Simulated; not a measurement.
# CuAs4N4H6, a composed functional: a self-consistent calculation at fixed positions

Program: an electronic-structure code (development build), plane waves with its own PAW datasets. The cell is a known structure type with other elements put in, at an estimated volume. It was generated, and needn't be a real material.

## Input

Lengths are in Å, energies in eV and positions fractional. Keys for the starting density, mixing and convergence are left out.

```yaml
crystal:
  lattice:
    - [4.983467, 0.0, 0.0]
    - [1.143073, 6.215911, 0.0]
    - [1.62759, 1.075472, 6.568995]
  atoms:
    - { symbol: Cu, position: [0.0, 0.0, 0.0] }
    - { symbol: As, position: [0.3574, 0.2444, 0.112] }
    - { symbol: As, position: [0.6426, 0.7556, 0.888] }
    - { symbol: As, position: [0.3793, 0.7388, 0.6422] }
    - { symbol: As, position: [0.6207, 0.2612, 0.3578] }
    - { symbol: "N", position: [0.392, 0.8104, 0.8191] }
    - { symbol: "N", position: [0.608, 0.1896, 0.1809] }
    - { symbol: "N", position: [0.9878, 0.261, 0.7281] }
    - { symbol: "N", position: [0.0122, 0.739, 0.2719] }
    - { symbol: H, position: [0.125, 0.791, 0.375] }
    - { symbol: H, position: [0.875, 0.209, 0.625] }
    - { symbol: H, position: [0.123093, 0.574807, 0.225294] }
    - { symbol: H, position: [0.876907, 0.425193, 0.774706] }
    - { symbol: H, position: [0.211943, 0.289159, 0.647707] }
    - { symbol: H, position: [0.788057, 0.710841, 0.352293] }
kpoints:
  mp_grid: { grid: [4, 3, 3], shift: [0.5, 0.0, 0.0] }
magnetization:
  spin_polarized: false
scf:
  occupations: { method: gaussian, width: 0.0234 }
  lower_state_search: "off"
hamiltonian:
  pseudopotentials: { kind: paw }
  xc: { exchange: { b88: 0.83, pbe: 0.17 }, correlation: pbe }
basis:
  ecutwfc: 420
```

## Result

- Free energy: -27703.7010 eV per cell, -1846.9134 eV per atom (its zero depends on the PAW datasets)
- Energy extrapolated to zero smearing: -27703.7002 eV per cell
- Valence electrons: 105
- k-points at the start of the run: 18
- Spin: not polarised

Electrons near each atom are the smooth valence density's integral over a sphere (radii in Å: Cu 1.40, As 1.40, N 1.02, H 0.66). The spheres may overlap, only waves up to 11 Å⁻¹ are summed, and the values aren't ionic charges.

| Atom | Electrons |
|---|---|
| Cu 1 | 18.25 |
| As 2 | 15.68 |
| As 3 | 15.68 |
| As 4 | 15.70 |
| As 5 | 15.70 |
| N 6 | 6.85 |
| N 7 | 6.85 |
| N 8 | 5.11 |
| N 9 | 5.11 |
| H 10 | 0.78 |
| H 11 | 0.78 |
| H 12 | 0.75 |
| H 13 | 0.75 |
| H 14 | 0.75 |
| H 15 | 0.75 |

Long-wave Fourier components of the smooth valence density, as its integral over the cell times exp(-iG·r), in electrons:

| h k l | d, Å | Re | Im |
|---|---|---|---|
| 0 0 1 | 6.569 | 22.1 | 0.00 |
| 0 1 0 | 6.134 | 17.9 | 0.00 |
| 0 1 1 | 4.895 | -11.6 | 0.00 |
| 1 0 0 | 4.793 | -12.2 | 0.00 |
| 1 0 1 | 4.327 | 15.6 | 0.00 |
| 0 1 -1 | 4.161 | 49.0 | 0.00 |
| 1 1 0 | 4.064 | 16.5 | 0.00 |
| 1 1 1 | 4.003 | 29.9 | 0.00 |
| 1 -1 0 | 3.543 | 9.87 | 0.00 |
| 1 0 -1 | 3.535 | 6.96 | 0.00 |
| 0 0 2 | 3.284 | 1.04 | 0.00 |
| 1 -1 1 | 3.201 | 0.30 | 0.00 |
| 0 1 2 | 3.112 | 5.89 | 0.00 |
| 1 1 -1 | 3.086 | -39.4 | 0.00 |

This state isn't known to be the ground state.
